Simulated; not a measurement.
# LiRhF6, r2SCAN with spin-orbit coupling: a self-consistent calculation at fixed positions

Program: an electronic-structure code (development build), plane waves with its own PAW datasets. The cell is strained, with displaced atoms. It was generated, and needn't be a real material.

## Input

Lengths are in Å, energies in eV and positions fractional. Keys for the starting density, mixing and convergence are left out.

```yaml
crystal:
  lattice:
    - [2.624874, 4.486512, -0.0156]
    - [-2.349258, 4.327385, -0.0218]
    - [-0.08629, -2.957405, 4.409681]
  atoms:
    - { symbol: Li, position: [0.514557, 0.515276, 0.490151] }
    - { symbol: Rh, position: [0.02062, 0.010586, 0.009534] }
    - { symbol: F, position: [0.246034, 0.934734, 0.794887] }
    - { symbol: F, position: [0.625849, 0.295937, 0.784785] }
    - { symbol: F, position: [0.918226, 0.638371, 0.774101] }
    - { symbol: F, position: [0.723383, 0.107116, 0.19968] }
    - { symbol: F, position: [0.350043, 0.779791, 0.253828] }
    - { symbol: F, position: [0.086321, 0.393443, 0.276629] }
kpoints:
  mp_grid: { grid: [4, 5, 4], shift: [0.0, 0.0, 0.5] }
magnetization:
  noncollinear: true
  spin_orbit: true
scf:
  occupations: { method: gaussian, width: 0.0433 }
hamiltonian:
  pseudopotentials: { kind: paw_fr }
  xc: r2scan
basis:
  ecutwfc: 500
```

## Result

- Free energy: -11469.3825 eV per cell, -1433.6728 eV per atom (its zero depends on the PAW datasets)
- Energy extrapolated to zero smearing: -11469.3793 eV per cell
- Valence electrons: 62
- k-points at the start of the run: 40
- Spin: spinor wavefunctions, with every site's spin moment under 0.01 μB

Electrons near each atom are the smooth valence density's integral over a sphere (radii in Å: Li 1.40, Rh 1.40, F 0.96). The spheres may overlap, only waves up to 11 Å⁻¹ are summed, and the values aren't ionic charges.

| Atom | Electrons |
|---|---|
| Li 1 | 3.37 |
| Rh 2 | 17.61 |
| F 3 | 6.72 |
| F 4 | 6.68 |
| F 5 | 6.73 |
| F 6 | 6.67 |
| F 7 | 6.79 |
| F 8 | 6.73 |

Long-wave Fourier components of the smooth valence density, as the integral over the cell of the density times exp(-iG·r), in electrons:

| h k l | d, Å | Re | Im |
|---|---|---|---|
| 0 0 1 | 4.397 | 15.6 | -0.98 |
| 1 0 0 | 4.212 | 12.3 | -2.18 |
| 1 1 -1 | 4.185 | 13.1 | -0.92 |
| 0 1 0 | 4.005 | 11.3 | -1.06 |
| 1 0 -1 | 3.691 | 16.1 | 0.46 |
| 1 1 0 | 3.646 | 16.7 | -2.98 |
| 0 1 -1 | 3.561 | 18.7 | 0.22 |
| 1 1 -2 | 2.650 | 4.89 | 0.79 |
| 1 0 1 | 2.647 | 6.77 | 0.54 |
| 2 1 -1 | 2.599 | 2.40 | -3.33 |
| 0 1 1 | 2.588 | 10.9 | -2.63 |
| 1 -1 0 | 2.483 | -4.32 | -4.21 |
| 1 2 -1 | 2.459 | -7.60 | 0.61 |
| 1 0 -2 | 2.271 | 0.97 | -0.17 |

A later search on this cell and these settings reached a state 58 meV per atom lower, so the state above isn't the ground state.
